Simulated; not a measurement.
# LiCs2F6Ga, a composed functional: a self-consistent calculation at fixed positions

Program: an electronic-structure code (development build), plane waves with its own PAW datasets. The cell matches entry 1529579 of the Crystallography Open Database, at 1.028 times its volume per atom.

## Input

Lengths are in Å, energies in eV and positions fractional. Keys for the starting density, mixing and convergence are left out.

```yaml
crystal:
  lattice:
    - [3.153745, 5.462443, 0.0]
    - [-3.153745, 5.462443, 0.0]
    - [0.0, 0.0, 5.133604]
  atoms:
    - { symbol: Li, position: [0.0, 0.0, 0.5] }
    - { symbol: Cs, position: [0.3333, 0.3333, 0.2699] }
    - { symbol: Cs, position: [0.6666, 0.6667, 0.7301] }
    - { symbol: F, position: [0.1388, 0.1392, 0.7618] }
    - { symbol: F, position: [0.722, 0.1388, 0.7618] }
    - { symbol: F, position: [0.1392, 0.722, 0.7618] }
    - { symbol: F, position: [0.278, 0.8608, 0.2382] }
    - { symbol: F, position: [0.8608, 0.8612, 0.2382] }
    - { symbol: F, position: [0.8612, 0.278, 0.2382] }
    - { symbol: Ga, position: [0.0, 0.0, 0.0] }
kpoints:
  mp_grid: { grid: [4, 4, 4], shift: [0.0, 0.0, 0.0] }
magnetization:
  spin_polarized: false
scf:
  occupations: { method: cold, width: 0.0585 }
  lower_state_search: "off"
hamiltonian:
  pseudopotentials: { kind: paw }
  xc: { exchange: rpbe, correlation: lyp }
basis:
  ecutwfc: 420
```

## Result

- Free energy: -20226.2891 eV per cell, -2022.6289 eV per atom (its zero depends on the PAW datasets)
- Energy extrapolated to zero smearing: -20226.2891 eV per cell
- Valence electrons: 76
- k-points at the start of the run: 24
- Spin: not polarised

Electrons near each atom are the smooth valence density's integral over a sphere (radii in Å: Li 1.40, Cs 1.40, F 0.96, Ga 1.40). The spheres may overlap, only waves up to 11 Å⁻¹ are summed, and the values aren't ionic charges.

| Atom | Electrons |
|---|---|
| Li 1 | 3.59 |
| Cs 2 | 6.67 |
| Cs 3 | 6.67 |
| F 4 | 6.72 |
| F 5 | 6.72 |
| F 6 | 6.72 |
| F 7 | 6.72 |
| F 8 | 6.72 |
| F 9 | 6.72 |
| Ga 10 | 12.81 |

Long-wave Fourier components of the smooth valence density, as its integral over the cell times exp(-iG·r), in electrons:

| h k l | d, Å | Re | Im |
|---|---|---|---|
| 0 1 0 | 5.462 | 22.0 | 0.00 |
| 1 1 0 | 5.462 | 22.0 | 0.00 |
| 1 0 0 | 5.462 | 22.0 | 0.00 |
| 0 0 1 | 5.134 | 10.0 | 0.00 |
| 0 1 1 | 3.741 | 8.52 | 0.00 |
| 0 1 -1 | 3.741 | 10.0 | 0.00 |
| 1 0 1 | 3.741 | 8.52 | 0.00 |
| 1 0 -1 | 3.741 | 10.0 | 0.00 |
| 1 1 1 | 3.741 | 10.0 | 0.00 |
| 1 1 -1 | 3.741 | 8.52 | 0.00 |
| 1 2 0 | 3.154 | 9.31 | 0.06 |
| 1 -1 0 | 3.154 | 9.31 | 0.06 |
| 2 1 0 | 3.154 | 9.31 | -0.05 |
| 0 2 0 | 2.731 | -5.63 | 0.00 |

This state isn't known to be the ground state.
